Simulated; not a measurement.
# Au2Ag2, PBE with spin-orbit coupling: a self-consistent calculation at fixed positions

Program: an electronic-structure code (development build), plane waves with its own PAW datasets. The cell is a known structure type with other elements put in, at an estimated volume, with no exact symmetry. It was generated, and needn't be a real material.

## Input

Lengths are in Å, energies in eV and positions fractional. Keys for the starting density, mixing and convergence are left out.

```yaml
crystal:
  lattice:
    - [2.95499993, 0.00109275, -0.00408751]
    - [0.00141846, 3.74783749, 0.0230543]
    - [-0.00900739, 0.03913491, 6.36394632]
  atoms:
    - { symbol: Au, position: [0.489939, 0.510891, 0.774657] }
    - { symbol: Ag, position: [0.507392, 0.001248, 0.539173] }
    - { symbol: Ag, position: [0.991809, 0.504604, 0.468012] }
    - { symbol: Au, position: [0.994928, 0.001025, 0.219575] }
kpoints:
  mp_grid: { grid: [6, 5, 3], shift: [0.0, 0.5, 0.5] }
magnetization:
  noncollinear: true
  spin_orbit: true
scf:
  occupations: { method: fermi_dirac }
hamiltonian:
  pseudopotentials: { kind: paw_fr }
  xc: pbe
basis:
  ecutwfc: 420
```

## Result

- Free energy: -41553.0555 eV per cell, -10388.2639 eV per atom (its zero depends on the PAW datasets)
- Energy extrapolated to zero smearing: -41553.0391 eV per cell
- Valence electrons: 76
- k-points at the start of the run: 46
- Spin: spinor wavefunctions, with every site's spin moment under 0.01 μB

Electrons near each atom are the smooth valence density's integral over a sphere (radii in Å: Au 1.40, Ag 1.40). The spheres may overlap, only waves up to 11 Å⁻¹ are summed, and the values aren't ionic charges.

| Atom | Electrons |
|---|---|
| Au 1 | 18.19 |
| Ag 2 | 19.12 |
| Ag 3 | 19.12 |
| Au 4 | 18.07 |

Long-wave Fourier components of the smooth valence density, as its integral over the cell times exp(-iG·r), in electrons:

| h k l | d, Å | Re | Im |
|---|---|---|---|
| 0 0 1 | 6.364 | -27.6 | 0.86 |
| 0 1 0 | 3.748 | 0.04 | 1.16 |
| 0 1 1 | 3.247 | -0.24 | -18.8 |
| 0 1 -1 | 3.212 | 1.39 | 18.4 |
| 0 0 2 | 3.182 | 0.48 | -1.92 |
| 1 0 0 | 2.955 | 0.01 | 0.86 |
| 1 0 -1 | 2.683 | -0.70 | 24.6 |
| 1 0 1 | 2.677 | 1.23 | -26.8 |
| 0 1 2 | 2.440 | -0.57 | -15.7 |
| 0 1 -2 | 2.411 | 0.17 | 14.8 |
| 1 1 0 | 2.321 | -2.34 | 0.49 |
| 1 -1 0 | 2.320 | -2.40 | 1.08 |
| 1 -1 -1 | 2.186 | 21.9 | 1.04 |
| 1 1 1 | 2.185 | 21.0 | -0.61 |

This state isn't known to be the ground state.
